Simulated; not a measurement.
# In2Na2, a composed functional: a self-consistent calculation at fixed positions

Program: an electronic-structure code (development build), plane waves with its own PAW datasets. The cell is strained, with displaced atoms. It was generated, and needn't be a real material.

## Input

Lengths are in Å, energies in eV and positions fractional. Keys for the starting density, mixing and convergence are left out.

```yaml
crystal:
  lattice:
    - [-0.052265, 3.693146, 3.605938]
    - [3.524317, -0.001661, 3.555334]
    - [3.57819, 3.696414, -0.055533]
  atoms:
    - { symbol: In, position: [0.565867, 0.474685, 0.412222] }
    - { symbol: In, position: [0.794044, 0.810887, 0.69101] }
    - { symbol: Na, position: [0.060863, 0.986151, 0.011544] }
    - { symbol: Na, position: [0.290326, 0.276598, 0.196172] }
kpoints:
  mp_grid: { grid: [3, 3, 3], shift: [0, 0, 0] }
magnetization:
  spin_polarized: false
scf:
  occupations: { method: fermi_dirac, width: 0.0254 }
hamiltonian:
  pseudopotentials: { kind: paw }
  xc: { exchange: pbesol, correlation: pbesol, exx: { coeff: 0.26 } }
basis:
  ecutwfc: 420
```

## Result

The hybrid ran on the mesh above. Its free energy and density were then corrected to a 4×4×4 mesh, by adding the change that a PBEsol run showed between the two meshes.

- Free energy: -14058.9381 eV per cell, -3514.7345 eV per atom (its zero depends on the PAW datasets)
- Valence electrons: 44
- k-points at the start of the run: 14
- Spin: not polarised

Electrons near each atom are the smooth valence density's integral over a sphere (radii in Å: In 1.40, Na 1.40). The spheres may overlap, only waves up to 11 Å⁻¹ are summed, and the values aren't ionic charges.

| Atom | Electrons |
|---|---|
| In 1 | 11.49 |
| In 2 | 11.47 |
| Na 3 | 8.35 |
| Na 4 | 8.33 |

Long-wave Fourier components of the smooth valence density, as its integral over the cell times exp(-iG·r), in electrons:

| h k l | d, Å | Re | Im |
|---|---|---|---|
| 0 0 1 | 4.231 | -1.85 | -3.65 |
| 1 0 0 | 4.226 | -1.16 | 3.21 |
| 0 1 0 | 4.146 | 0.27 | 0.71 |
| 1 1 1 | 4.144 | -4.28 | -7.21 |
| 1 0 1 | 3.696 | -0.75 | -3.36 |
| 1 1 0 | 3.607 | 1.86 | 3.97 |
| 0 1 1 | 3.576 | -2.01 | 4.66 |
| 0 1 -1 | 2.583 | 22.2 | -8.88 |
| 2 1 1 | 2.580 | 22.3 | -10.5 |
| 1 0 -1 | 2.578 | 19.9 | -14.6 |
| 1 1 2 | 2.571 | 22.3 | 4.31 |
| 1 -1 0 | 2.569 | 23.5 | -6.15 |
| 1 2 1 | 2.503 | 22.3 | -4.33 |
| 1 0 2 | 2.224 | 0.87 | -5.93 |

This state isn't known to be the ground state.
